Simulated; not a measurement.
# TeO2La2, r2SCAN +U: a self-consistent calculation at fixed positions

Program: an electronic-structure code (development build), plane waves with its own PAW datasets. The cell is a known structure type with other elements put in, at an estimated volume. It was generated, and needn't be a real material.

## Input

Lengths are in Å, energies in eV and positions fractional. Keys for the starting density, mixing and convergence are left out.

```yaml
crystal:
  lattice:
    - [0.0, 3.973308, 0.0]
    - [3.973308, 0.0, 0.0]
    - [1.986654, 1.986654, -6.285874]
  atoms:
    - { symbol: Te, position: [0.0, 0.0, 0.0] }
    - { symbol: O, position: [0.25, 0.75, 0.5] }
    - { symbol: O, position: [0.75, 0.25, 0.5] }
    - { symbol: La, position: [0.33969, 0.33969, 0.32062] }
    - { symbol: La, position: [0.66031, 0.66031, 0.67938] }
kpoints:
  mp_grid: { grid: [5, 5, 3], shift: [0.0, 0.0, 0.5] }
magnetization:
  spin_polarized: false
scf:
  occupations: { method: fermi_dirac, width: 0.0201 }
  lower_state_search: "off"
hamiltonian:
  pseudopotentials: { kind: paw }
  xc: r2scan
  hubbard:
    projectors: all-electron-ortho-atomic
    sites:
      - { species: La, l: f, u_eff: 6.98 }
      - { species: O, l: p, u_eff: 5.73 }
basis:
  ecutwfc: 500
```

## Result

- Free energy: -20665.5643 eV per cell, -4133.1129 eV per atom (its zero depends on the PAW datasets)
- Energy extrapolated to zero smearing: -20665.5643 eV per cell
- Valence electrons: 50
- k-points at the start of the run: 24
- Spin: not polarised

Electrons near each atom are the smooth valence density's integral over a sphere (radii in Å: Te 1.40, O 0.95, La 1.40). The spheres may overlap, only waves up to 11 Å⁻¹ are summed, and the values aren't ionic charges.

| Atom | Electrons |
|---|---|
| Te 1 | 14.32 |
| O 2 | 5.94 |
| O 3 | 5.94 |
| La 4 | 8.31 |
| La 5 | 8.31 |

Eigenvalues of the Hubbard occupation matrices (for one spin):

- O 2 2p: 0.83 0.83 0.84
- O 3 2p: 0.83 0.83 0.84
- La 4 4f: 0.01 0.01 0.01 0.01 0.01 0.01 0.02
- La 5 4f: 0.01 0.01 0.01 0.01 0.01 0.01 0.02

Long-wave Fourier components of the smooth valence density, as its integral over the cell times exp(-iG·r), in electrons:

| h k l | d, Å | Re | Im |
|---|---|---|---|
| 0 0 1 | 6.286 | -4.67 | 0.00 |
| 0 1 0 | 3.789 | 5.42 | 0.00 |
| 0 1 1 | 3.789 | 5.42 | 0.00 |
| 1 0 0 | 3.789 | 5.42 | 0.00 |
| 1 0 1 | 3.789 | 5.42 | 0.00 |
| 0 0 2 | 3.143 | 13.9 | 0.00 |
| 0 1 2 | 2.883 | 16.6 | 0.00 |
| 0 1 -1 | 2.883 | 16.6 | 0.00 |
| 1 0 2 | 2.883 | 16.6 | 0.00 |
| 1 0 -1 | 2.883 | 16.6 | 0.00 |
| 1 1 1 | 2.810 | 7.01 | 0.00 |
| 1 -1 0 | 2.810 | 7.01 | 0.00 |
| 1 1 0 | 2.565 | 13.8 | 0.00 |
| 1 1 2 | 2.565 | 13.8 | 0.00 |

This state isn't known to be the ground state.
